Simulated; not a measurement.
# EuEr, r2SCAN: a self-consistent calculation at fixed positions

Program: an electronic-structure code (development build), plane waves with its own PAW datasets. The cell is a known structure type with other elements put in, then strained and with its atoms displaced. It was generated, and needn't be a real material.

## Input

Lengths are in Å, energies in eV and positions fractional. Keys for the starting density, mixing and convergence are left out.

```yaml
crystal:
  lattice:
    - [3.939522, 0.047418, 0.002834]
    - [0.047418, 3.932877, 0.019225]
    - [0.002834, 0.019225, 3.9458]
  atoms:
    - { symbol: Eu, position: [0.074299, 0.037256, 0.876232] }
    - { symbol: Er, position: [0.515474, 0.464361, 0.473302] }
kpoints:
  mp_grid: { grid: [5, 5, 5], shift: [0.5, 0.0, 0.5] }
magnetization:
  spin_polarized: false
scf:
  occupations: { method: gaussian, width: 0.0434 }
  lower_state_search: standard
hamiltonian:
  pseudopotentials: { kind: paw }
  xc: r2scan
basis:
  ecutwfc: 500
```

## Result

- Free energy: -20868.5835 eV per cell, -10434.2917 eV per atom (its zero depends on the PAW datasets)
- Energy extrapolated to zero smearing: -20868.5686 eV per cell
- Valence electrons: 39
- k-points at the start of the run: 63
- Spin: not polarised

Electrons near each atom are the smooth valence density's integral over a sphere (radii in Å: Eu 1.40, Er 1.40). The spheres may overlap, only waves up to 11 Å⁻¹ are summed, and the values aren't ionic charges.

| Atom | Electrons |
|---|---|
| Eu 1 | 14.83 |
| Er 2 | 20.07 |

Long-wave Fourier components of the smooth valence density, as its integral over the cell times exp(-iG·r), in electrons:

| h k l | d, Å | Re | Im |
|---|---|---|---|
| 0 0 1 | 3.946 | -8.22 | 5.47 |
| 1 0 0 | 3.939 | -6.24 | -3.67 |
| 0 1 0 | 3.932 | -4.96 | -6.48 |
| 1 1 0 | 2.817 | 20.6 | -4.02 |
| 0 1 1 | 2.799 | 20.5 | 9.90 |
| 1 0 1 | 2.789 | 22.3 | 3.72 |
| 1 0 -1 | 2.786 | 16.2 | -12.0 |
| 0 1 -1 | 2.772 | 18.4 | -6.70 |
| 1 -1 0 | 2.750 | 21.5 | -6.37 |
| 1 1 1 | 2.301 | -4.17 | -2.91 |
| 1 1 -1 | 2.284 | -11.1 | -6.63 |
| 1 -1 -1 | 2.262 | -6.59 | -0.50 |
| 1 -1 1 | 2.250 | -5.50 | 5.44 |
| 0 0 2 | 1.973 | 9.72 | 9.21 |

This state isn't known to be the ground state.
